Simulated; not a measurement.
# SiCs2F6Te, a composed functional: a self-consistent calculation at fixed positions

Program: an electronic-structure code (development build), plane waves with its own PAW datasets. The cell is a crystal's, with a point defect. It was generated, and needn't be a real material.

## Input

Lengths are in Å, energies in eV and positions fractional. Keys for the starting density, mixing and convergence are left out.

```yaml
crystal:
  lattice:
    - [0.024248, 4.697941, 4.652717]
    - [4.772517, -0.006593, 4.683557]
    - [4.794762, 4.751026, -0.028837]
  atoms:
    - { symbol: Si, position: [0.01705, 0.992603, 0.984343] }
    - { symbol: Cs, position: [0.255985, 0.243487, 0.252533] }
    - { symbol: Cs, position: [0.753464, 0.727034, 0.765036] }
    - { symbol: F, position: [0.775834, 0.217885, 0.202477] }
    - { symbol: F, position: [0.206398, 0.787111, 0.214158] }
    - { symbol: F, position: [0.194152, 0.811362, 0.798525] }
    - { symbol: F, position: [0.794119, 0.212346, 0.768321] }
    - { symbol: F, position: [0.213173, 0.227343, 0.779148] }
    - { symbol: F, position: [0.787846, 0.769595, 0.224803] }
    - { symbol: Te, position: [0.393145, 0.564344, 0.405935] }
kpoints:
  mp_grid: { grid: [4, 4, 4], shift: [0.0, 0.5, 0.0] }
magnetization:
  spin_polarized: false
scf:
  occupations: { method: fermi_dirac, width: 0.0852 }
  lower_state_search: "off"
hamiltonian:
  pseudopotentials: { kind: paw }
  xc: { exchange: { rpw86: 0.11, slater: 0.89 }, correlation: pbe }
basis:
  ecutwfc: 420
```

## Result

- Free energy: -23072.6133 eV per cell, -2307.2613 eV per atom (its zero depends on the PAW datasets)
- Energy extrapolated to zero smearing: -23072.5911 eV per cell
- Valence electrons: 80
- k-points at the start of the run: 32
- Spin: not polarised

Electrons near each atom are the smooth valence density's integral over a sphere (radii in Å: Si 1.40, Cs 1.40, F 0.96, Te 1.40). The spheres may overlap, only waves up to 11 Å⁻¹ are summed, and the values aren't ionic charges.

| Atom | Electrons |
|---|---|
| Si 1 | 3.78 |
| Cs 2 | 6.66 |
| Cs 3 | 6.66 |
| F 4 | 6.57 |
| F 5 | 6.81 |
| F 6 | 6.67 |
| F 7 | 6.59 |
| F 8 | 6.59 |
| F 9 | 6.57 |
| Te 10 | 14.41 |

Long-wave Fourier components of the smooth valence density, as its integral over the cell times exp(-iG·r), in electrons:

| h k l | d, Å | Re | Im |
|---|---|---|---|
| 0 0 1 | 5.498 | 0.18 | -7.06 |
| 0 1 0 | 5.464 | -1.89 | 4.75 |
| 1 1 1 | 5.453 | 3.65 | -9.62 |
| 1 0 0 | 5.416 | 1.85 | -7.89 |
| 0 1 1 | 4.771 | 18.1 | 3.83 |
| 1 0 1 | 4.727 | 9.00 | 13.4 |
| 1 1 0 | 4.682 | 16.5 | 2.41 |
| 1 1 2 | 3.375 | 1.43 | 8.64 |
| 0 1 -1 | 3.348 | 3.92 | -8.43 |
| 1 2 1 | 3.343 | 8.61 | 6.64 |
| 1 -1 0 | 3.342 | 5.04 | 6.16 |
| 1 0 -1 | 3.341 | 9.41 | -0.89 |
| 2 1 1 | 3.306 | -0.50 | 10.6 |
| 0 1 2 | 2.881 | -10.7 | -5.05 |

This state isn't known to be the ground state.
